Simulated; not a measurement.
# NaScSe2, r2SCAN with spin-orbit coupling: a self-consistent calculation at fixed positions

Program: an electronic-structure code (development build), plane waves with its own PAW datasets. The cell matches entry 7062019 of the Crystallography Open Database, at 0.971 times its volume per atom.

## Input

Lengths are in Å, energies in eV and positions fractional. Keys for the starting density, mixing and convergence are left out.

```yaml
crystal:
  lattice:
    - [1.940487, 3.361022, 0.0]
    - [-1.940487, 3.361022, 0.0]
    - [0.0, -2.240678, 6.835519]
  atoms:
    - { symbol: Na, position: [0.0, 0.0, 0.0] }
    - { symbol: Sc, position: [0.5, 0.5, 0.5] }
    - { symbol: Se, position: [0.23958, 0.23958, 0.71874] }
    - { symbol: Se, position: [0.76042, 0.76042, 0.28126] }
kpoints:
  mp_grid: { grid: [5, 5, 3], shift: [0.5, 0.5, 0.5] }
magnetization:
  noncollinear: true
  spin_orbit: true
scf:
  occupations: { method: fermi_dirac }
hamiltonian:
  pseudopotentials: { kind: paw_fr }
  xc: r2scan
basis:
  ecutwfc: 500
```

## Result

- Free energy: -14585.5256 eV per cell, -3646.3814 eV per atom (its zero depends on the PAW datasets)
- Energy extrapolated to zero smearing: -14585.5256 eV per cell
- Valence electrons: 52
- k-points at the start of the run: 24
- Spin: spinor wavefunctions, with every site's spin moment under 0.01 μB

Electrons near each atom are the smooth valence density's integral over a sphere (radii in Å: Na 1.40, Sc 1.40, Se 1.40). The spheres may overlap, only waves up to 11 Å⁻¹ are summed, and the values aren't ionic charges.

| Atom | Electrons |
|---|---|
| Na 1 | 8.24 |
| Sc 2 | 9.50 |
| Se 3 | 15.22 |
| Se 4 | 15.22 |

Long-wave Fourier components of the smooth valence density, as its integral over the cell times exp(-iG·r), in electrons:

| h k l | d, Å | Re | Im |
|---|---|---|---|
| 0 0 1 | 6.835 | -7.05 | 0.00 |
| 0 0 2 | 3.418 | -8.05 | 0.00 |
| 1 1 -1 | 3.317 | 1.69 | 0.00 |
| 0 1 0 | 3.317 | 1.69 | 0.00 |
| 1 0 0 | 3.317 | 1.69 | 0.00 |
| 1 1 0 | 3.194 | -9.24 | 0.00 |
| 0 1 -1 | 3.194 | -9.25 | 0.00 |
| 1 0 -1 | 3.194 | -9.25 | 0.00 |
| 0 1 1 | 2.811 | 32.6 | 0.00 |
| 1 0 1 | 2.811 | 32.6 | 0.00 |
| 1 1 -2 | 2.811 | 32.6 | 0.00 |
| 0 1 -2 | 2.600 | 7.13 | 0.00 |
| 1 0 -2 | 2.600 | 7.13 | 0.00 |
| 1 1 1 | 2.600 | 7.13 | 0.00 |

This state isn't known to be the ground state.
